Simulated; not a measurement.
# Tb2Cr2O8, a composed functional: a self-consistent calculation at fixed positions

Program: an electronic-structure code (development build), plane waves with its own PAW datasets. The cell is a known structure type with other elements put in, then strained and with its atoms displaced. It was generated, and needn't be a real material.

## Input

Lengths are in Å, energies in eV and positions fractional. Keys for the starting density, mixing and convergence are left out.

```yaml
crystal:
  lattice:
    - [-0.002143, 4.969346, 3.12942]
    - [0.001224, -4.970067, 3.130564]
    - [5.072469, -0.001358, -3.130737]
  atoms:
    - { symbol: Tb, position: [0.880541, 0.619845, 0.251962] }
    - { symbol: Tb, position: [0.130279, 0.365883, 0.759988] }
    - { symbol: Cr, position: [0.377218, 0.120393, 0.236607] }
    - { symbol: Cr, position: [0.618658, 0.873008, 0.736146] }
    - { symbol: O, position: [0.199128, 0.130266, 0.415408] }
    - { symbol: O, position: [0.196644, 0.762586, 0.068347] }
    - { symbol: O, position: [0.72849, 0.290386, 0.436402] }
    - { symbol: O, position: [0.346447, 0.297689, 0.054874] }
    - { symbol: O, position: [0.779376, 0.856824, 0.563757] }
    - { symbol: O, position: [0.790958, 0.234465, 0.944545] }
    - { symbol: O, position: [0.246212, 0.688754, 0.556065] }
    - { symbol: O, position: [0.649619, 0.718825, 0.947145] }
kpoints:
  mp_grid: { grid: [4, 4, 4], shift: [0.0, 0.0, 0.5] }
magnetization:
  spin_polarized: false
scf:
  occupations: { method: fermi_dirac }
  lower_state_search: "off"
hamiltonian:
  pseudopotentials: { kind: paw }
  xc: { exchange: rpw86, correlation: lyp }
basis:
  ecutwfc: 420
```

## Result

- Free energy: -31396.6203 eV per cell, -2616.3850 eV per atom (its zero depends on the PAW datasets)
- Energy extrapolated to zero smearing: -31396.3487 eV per cell
- Valence electrons: 114
- k-points at the start of the run: 32
- Spin: not polarised

Electrons near each atom are the smooth valence density's integral over a sphere (radii in Å: Tb 1.40, Cr 1.40, O 0.95). The spheres may overlap, only waves up to 11 Å⁻¹ are summed, and the values aren't ionic charges.

| Atom | Electrons |
|---|---|
| Tb 1 | 16.95 |
| Tb 2 | 16.93 |
| Cr 3 | 16.06 |
| Cr 4 | 15.99 |
| O 5 | 5.71 |
| O 6 | 5.75 |
| O 7 | 5.72 |
| O 8 | 5.76 |
| O 9 | 5.83 |
| O 10 | 5.71 |
| O 11 | 5.72 |
| O 12 | 5.68 |

Long-wave Fourier components of the smooth valence density, as its integral over the cell times exp(-iG·r), in electrons:

| h k l | d, Å | Re | Im |
|---|---|---|---|
| 0 0 1 | 5.072 | 1.29 | -1.40 |
| 1 -1 0 | 4.970 | -0.81 | 0.47 |
| 1 0 -1 | 4.696 | -2.19 | -0.82 |
| 0 1 0 | 4.696 | -2.66 | -0.40 |
| 0 1 -1 | 4.696 | -3.81 | -2.63 |
| 1 0 0 | 4.694 | 3.57 | -0.76 |
| 1 -1 -1 | 3.551 | 52.7 | -2.57 |
| 1 -1 1 | 3.549 | -50.6 | 1.32 |
| 1 1 -1 | 3.130 | -0.87 | 0.36 |
| 1 0 -2 | 2.851 | 4.37 | -1.30 |
| 0 1 1 | 2.850 | -6.09 | -1.98 |
| 0 1 -2 | 2.850 | -9.32 | 3.04 |
| 1 0 1 | 2.849 | -5.99 | -2.73 |
| 1 -2 0 | 2.814 | 6.56 | 1.32 |

This state isn't known to be the ground state.
